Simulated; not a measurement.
# Sr2Au4, PBEsol: a self-consistent calculation at fixed positions

Program: an electronic-structure code (development build), plane waves with its own PAW datasets. The cell matches entry 1510467 of the Crystallography Open Database, at 0.970 times its volume per atom.

## Input

Lengths are in Å, energies in eV and positions fractional. Keys for the starting density, mixing and convergence are left out.

```yaml
crystal:
  lattice:
    - [-2.326519, 3.707085, 4.075863]
    - [4.653038, 0.0, 0.0]
    - [2.326519, 3.707085, -4.075863]
  atoms:
    - { symbol: Sr, position: [0.8, 0.55, 0.7] }
    - { symbol: Sr, position: [0.2, 0.45, 0.3] }
    - { symbol: Au, position: [0.22, 0.16, 0.9] }
    - { symbol: Au, position: [0.6, 0.16, 0.28] }
    - { symbol: Au, position: [0.78, 0.84, 0.1] }
    - { symbol: Au, position: [0.4, 0.84, 0.72] }
kpoints:
  mp_grid: { grid: [4, 5, 4], shift: [0.0, 0.0, 0.0] }
magnetization:
  spin_polarized: false
scf:
  occupations: { method: fermi_dirac }
  lower_state_search: "off"
hamiltonian:
  pseudopotentials: { kind: paw }
  xc: pbesol
basis:
  ecutwfc: 420
```

## Result

- Free energy: -59016.8994 eV per cell, -9836.1499 eV per atom (its zero depends on the PAW datasets)
- Energy extrapolated to zero smearing: -59016.8625 eV per cell
- Valence electrons: 96
- k-points at the start of the run: 27
- Spin: not polarised

Electrons near each atom are the smooth valence density's integral over a sphere (radii in Å: Sr 1.40, Au 1.40). The spheres may overlap, only waves up to 11 Å⁻¹ are summed, and the values aren't ionic charges.

| Atom | Electrons |
|---|---|
| Sr 1 | 8.05 |
| Sr 2 | 8.05 |
| Au 3 | 17.90 |
| Au 4 | 17.90 |
| Au 5 | 17.90 |
| Au 6 | 17.90 |

Long-wave Fourier components of the smooth valence density, as its integral over the cell times exp(-iG·r), in electrons:

| h k l | d, Å | Re | Im |
|---|---|---|---|
| 0 0 1 | 5.485 | 15.6 | 0.00 |
| 1 0 0 | 5.485 | -15.6 | 0.00 |
| 1 0 -1 | 4.076 | -14.5 | 0.00 |
| 0 1 0 | 4.041 | 19.2 | 0.00 |
| 1 -1 -1 | 4.041 | 19.2 | 0.00 |
| 1 0 1 | 3.707 | 28.6 | 0.00 |
| 0 1 -1 | 2.833 | 19.8 | 0.00 |
| 1 1 0 | 2.833 | -19.8 | 0.00 |
| 1 -1 -2 | 2.833 | 19.8 | 0.00 |
| 2 -1 -1 | 2.833 | -19.8 | 0.00 |
| 0 0 2 | 2.742 | -20.0 | 0.00 |
| 2 0 0 | 2.742 | -20.0 | 0.00 |
| 0 1 2 | 2.732 | 24.5 | 0.00 |
| 1 1 1 | 2.732 | 24.5 | 0.00 |

This state isn't known to be the ground state.
